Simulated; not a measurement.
# Rh2BaB2, PBE: a self-consistent calculation at fixed positions

Program: an electronic-structure code (development build), plane waves with its own PAW datasets. The cell is strained, with displaced atoms. It was generated, and needn't be a real material.

## Input

Lengths are in Å, energies in eV and positions fractional. Keys for the starting density, mixing and convergence are left out.

```yaml
crystal:
  lattice:
    - [0.016317, 3.901562, 0.007173]
    - [3.953332, 0.016317, 0.005942]
    - [1.976287, 1.948634, -5.638972]
  atoms:
    - { symbol: Rh, position: [0.728529, 0.23191, 0.499644] }
    - { symbol: Rh, position: [0.236734, 0.75555, 0.498267] }
    - { symbol: Ba, position: [0.99742, 0.026527, 0.980246] }
    - { symbol: B, position: [0.282224, 0.272828, 0.379141] }
    - { symbol: B, position: [0.613779, 0.681951, 0.65097] }
kpoints:
  mp_grid: { grid: [5, 5, 3], shift: [0.5, 0.0, 0.5] }
magnetization:
  spin_polarized: false
scf:
  occupations: { method: fermi_dirac }
  lower_state_search: "off"
hamiltonian:
  pseudopotentials: { kind: paw }
  xc: pbe
basis:
  ecutwfc: 420
```

## Result

- Free energy: -19069.1699 eV per cell, -3813.8340 eV per atom (its zero depends on the PAW datasets)
- Energy extrapolated to zero smearing: -19069.1476 eV per cell
- Valence electrons: 50
- k-points at the start of the run: 38
- Spin: not polarised

Electrons near each atom are the smooth valence density's integral over a sphere (radii in Å: Rh 1.40, Ba 1.40, B 1.15). The spheres may overlap, only waves up to 11 Å⁻¹ are summed, and the values aren't ionic charges.

| Atom | Electrons |
|---|---|
| Rh 1 | 16.71 |
| Rh 2 | 16.78 |
| Ba 3 | 7.40 |
| B 4 | 3.16 |
| B 5 | 2.99 |

Long-wave Fourier components of the smooth valence density, as its integral over the cell times exp(-iG·r), in electrons:

| h k l | d, Å | Re | Im |
|---|---|---|---|
| 0 0 1 | 5.646 | -25.7 | 0.99 |
| 0 1 0 | 3.735 | 5.60 | -0.86 |
| 0 1 1 | 3.728 | 1.05 | -0.38 |
| 1 0 0 | 3.692 | 2.35 | -0.57 |
| 1 0 1 | 3.683 | 4.10 | 0.45 |
| 0 0 2 | 2.823 | 22.6 | 1.08 |
| 1 1 1 | 2.788 | -14.5 | -2.22 |
| 1 -1 0 | 2.765 | -14.7 | -0.40 |
| 0 1 -1 | 2.730 | 3.13 | -0.35 |
| 0 1 2 | 2.722 | 6.33 | 0.17 |
| 1 0 -1 | 2.714 | 5.35 | 0.69 |
| 1 0 2 | 2.704 | 4.35 | 0.93 |
| 1 1 0 | 2.505 | 18.8 | 1.67 |
| 1 1 2 | 2.495 | 18.7 | 2.69 |

This state isn't known to be the ground state.
